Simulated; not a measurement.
# Pr4S3HO3, r2SCAN: a self-consistent calculation at fixed positions

Program: an electronic-structure code (development build), plane waves with its own PAW datasets. The cell is a crystal's, with a point defect. It was generated, and needn't be a real material.

## Input

Lengths are in Å, energies in eV and positions fractional. Keys for the starting density, mixing and convergence are left out.

```yaml
crystal:
  lattice:
    - [-8.390854, 0.218337, 0.041745]
    - [0.103471, -3.967803, 0.003485]
    - [-0.083479, 1.978309, 6.502777]
  atoms:
    - { symbol: Pr, position: [0.986804, 0.010085, 0.992659] }
    - { symbol: Pr, position: [0.496306, 0.017269, 0.042188] }
    - { symbol: Pr, position: [0.758922, 0.672378, 0.354039] }
    - { symbol: Pr, position: [0.232256, 0.697686, 0.358621] }
    - { symbol: S, position: [0.647942, 0.344994, 0.703911] }
    - { symbol: S, position: [0.350571, 0.364749, 0.726157] }
    - { symbol: S, position: [0.006393, 0.294477, 0.632916] }
    - { symbol: H, position: [0.75032, 0.07658, 0.185821] }
    - { symbol: O, position: [0.245767, 0.089043, 0.173813] }
    - { symbol: O, position: [0.003216, 0.59666, 0.189727] }
    - { symbol: O, position: [0.50746, 0.616452, 0.239769] }
kpoints:
  mp_grid: { grid: [2, 5, 3], shift: [0.0, 0.0, 0.0] }
magnetization:
  spin_polarized: false
scf:
  occupations: { method: fermi_dirac, width: 0.0139 }
  lower_state_search: standard
hamiltonian:
  pseudopotentials: { kind: paw }
  xc: r2scan
basis:
  ecutwfc: 500
```

## Result

- Free energy: -32246.9850 eV per cell, -2931.5441 eV per atom (its zero depends on the PAW datasets)
- Energy extrapolated to zero smearing: -32246.9657 eV per cell
- Valence electrons: 89
- k-points at the start of the run: 16
- Spin: not polarised

Electrons near each atom are the smooth valence density's integral over a sphere (radii in Å: Pr 1.40, S 1.32, H 0.66, O 0.95). The spheres may overlap, only waves up to 11 Å⁻¹ are summed, and the values aren't ionic charges.

| Atom | Electrons |
|---|---|
| Pr 1 | 10.37 |
| Pr 2 | 10.43 |
| Pr 3 | 10.45 |
| Pr 4 | 10.44 |
| S 5 | 5.18 |
| S 6 | 5.19 |
| S 7 | 5.25 |
| H 8 | 0.72 |
| O 9 | 5.74 |
| O 10 | 5.77 |
| O 11 | 5.73 |

Long-wave Fourier components of the smooth valence density, as its integral over the cell times exp(-iG·r), in electrons:

| h k l | d, Å | Re | Im |
|---|---|---|---|
| 1 0 0 | 8.382 | 1.00 | -4.21 |
| 0 0 1 | 6.504 | 7.37 | -21.9 |
| 1 0 1 | 5.163 | -4.36 | -1.83 |
| 1 0 -1 | 5.114 | 2.58 | -1.83 |
| 2 0 0 | 4.191 | 6.13 | -0.49 |
| 0 1 0 | 3.794 | 0.51 | 6.09 |
| 0 1 -1 | 3.789 | -1.81 | -7.07 |
| 2 0 1 | 3.539 | 18.0 | 7.72 |
| 1 -1 1 | 3.523 | -3.04 | -0.26 |
| 1 -1 0 | 3.519 | 2.62 | -4.46 |
| 2 0 -1 | 3.507 | 20.5 | -2.94 |
| 1 1 0 | 3.397 | -1.09 | -3.15 |
| 1 1 -1 | 3.387 | 2.33 | -4.41 |
| 0 0 2 | 3.252 | -8.54 | -4.46 |

This state isn't known to be the ground state.
